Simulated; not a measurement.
# Mo, a composed functional: a self-consistent calculation at fixed positions

Program: an electronic-structure code (development build), plane waves with its own PAW datasets. The cell matches entry 9011605 of the Crystallography Open Database, at 0.990 times its volume per atom.

## Input

Lengths are in Å, energies in eV and positions fractional. Keys for the starting density, mixing and convergence are left out.

```yaml
crystal:
  lattice:
    - [-1.56575624, 1.56575624, 1.56575624]
    - [1.56575624, -1.56575624, 1.56575624]
    - [1.56575624, 1.56575624, -1.56575624]
  atoms:
    - { symbol: Mo, position: [0.0, 0.0, 0.0] }
kpoints:
  mp_grid: { grid: [8, 8, 8], shift: [0.0, 0.0, 0.0] }
magnetization:
  spin_polarized: false
scf:
  occupations: { method: fermi_dirac, width: 0.0358 }
  lower_state_search: "off"
hamiltonian:
  pseudopotentials: { kind: paw }
  xc: { exchange: r2scan, correlation: pbe }
basis:
  ecutwfc: 500
```

## Result

- Free energy: -4966.9421 eV per cell, -4966.9421 eV per atom (its zero depends on the PAW datasets)
- Energy extrapolated to zero smearing: -4966.9404 eV per cell
- Valence electrons: 14
- k-points at the start of the run: 29
- Spin: not polarised

Electrons near each atom are the smooth valence density's integral over a sphere (radii in Å: Mo 1.40). The spheres may overlap, only waves up to 11 Å⁻¹ are summed, and the values aren't ionic charges.

| Atom | Electrons |
|---|---|
| Mo 1 | 12.88 |

Long-wave Fourier components of the smooth valence density, as its integral over the cell times exp(-iG·r), in electrons:

| h k l | d, Å | Re | Im |
|---|---|---|---|
| 0 0 1 | 2.214 | 5.12 | 0.00 |
| 0 1 0 | 2.214 | 5.12 | 0.00 |
| 0 1 -1 | 2.214 | 5.12 | 0.00 |
| 1 0 0 | 2.214 | 5.12 | 0.00 |
| 1 0 -1 | 2.214 | 5.12 | 0.00 |
| 1 -1 0 | 2.214 | 5.12 | 0.00 |
| 1 -1 -1 | 1.566 | 2.45 | 0.00 |
| 1 1 -1 | 1.566 | 2.45 | 0.00 |
| 1 -1 1 | 1.566 | 2.45 | 0.00 |
| 2 0 -1 | 1.278 | 1.26 | 0.00 |
| 2 -1 0 | 1.278 | 1.26 | 0.00 |
| 2 -1 -1 | 1.278 | 1.26 | 0.00 |
| 0 1 1 | 1.278 | 1.26 | 0.00 |
| 0 1 -2 | 1.278 | 1.26 | 0.00 |

This state isn't known to be the ground state.
